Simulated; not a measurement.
# Bi2F2Tl2, PBEsol: a self-consistent calculation at fixed positions

Program: an electronic-structure code (development build), plane waves with its own PAW datasets. The cell is a known structure type with other elements put in, then strained and with its atoms displaced. It was generated, and needn't be a real material.

## Input

Lengths are in Å, energies in eV and positions fractional. Keys for the starting density, mixing and convergence are left out.

```yaml
crystal:
  lattice:
    - [4.386045, -0.016423, 0.00945]
    - [-0.016423, 4.352885, 0.013272]
    - [0.015685, 0.022027, 7.22013]
  atoms:
    - { symbol: Bi, position: [0.968087, 0.446511, 0.194471] }
    - { symbol: Bi, position: [0.493535, 0.023696, 0.787206] }
    - { symbol: F, position: [0.976079, 0.477594, 0.666843] }
    - { symbol: F, position: [0.494051, 0.006063, 0.316835] }
    - { symbol: Tl, position: [0.030234, 0.970153, 0.997009] }
    - { symbol: Tl, position: [0.503486, 0.499633, 0.980338] }
kpoints:
  mp_grid: { grid: [4, 4, 3], shift: [0.5, 0.0, 0.0] }
magnetization:
  spin_polarized: false
scf:
  occupations: { method: fermi_dirac, width: 0.1241 }
  lower_state_search: "off"
hamiltonian:
  pseudopotentials: { kind: paw }
  xc: pbesol
basis:
  ecutwfc: 420
```

## Result

- Free energy: -48668.2765 eV per cell, -8111.3794 eV per atom (its zero depends on the PAW datasets)
- Energy extrapolated to zero smearing: -48668.2134 eV per cell
- Valence electrons: 70
- k-points at the start of the run: 24
- Spin: not polarised

Electrons near each atom are the smooth valence density's integral over a sphere (radii in Å: Bi 1.40, F 0.96, Tl 1.40). The spheres may overlap, only waves up to 11 Å⁻¹ are summed, and the values aren't ionic charges.

| Atom | Electrons |
|---|---|
| Bi 1 | 13.06 |
| Bi 2 | 13.11 |
| F 3 | 6.58 |
| F 4 | 6.57 |
| Tl 5 | 11.80 |
| Tl 6 | 11.81 |

Long-wave Fourier components of the smooth valence density, as its integral over the cell times exp(-iG·r), in electrons:

| h k l | d, Å | Re | Im |
|---|---|---|---|
| 0 0 1 | 7.220 | 24.0 | 1.73 |
| 1 0 0 | 4.386 | -0.44 | 0.86 |
| 0 1 0 | 4.353 | 0.38 | -4.51 |
| 1 0 1 | 3.756 | 1.57 | -9.50 |
| 1 0 -1 | 3.741 | -0.80 | 7.06 |
| 0 1 1 | 3.738 | -1.52 | 6.63 |
| 0 1 -1 | 3.718 | 0.63 | -5.34 |
| 0 0 2 | 3.610 | -6.25 | -0.19 |
| 1 -1 0 | 3.101 | -13.6 | -3.70 |
| 1 1 0 | 3.078 | -11.8 | -5.02 |
| 1 -1 -1 | 2.851 | 11.0 | -3.31 |
| 1 -1 1 | 2.848 | 15.1 | -1.40 |
| 1 1 1 | 2.839 | 10.7 | -0.34 |
| 1 1 -1 | 2.824 | 16.6 | -0.69 |

This state isn't known to be the ground state.
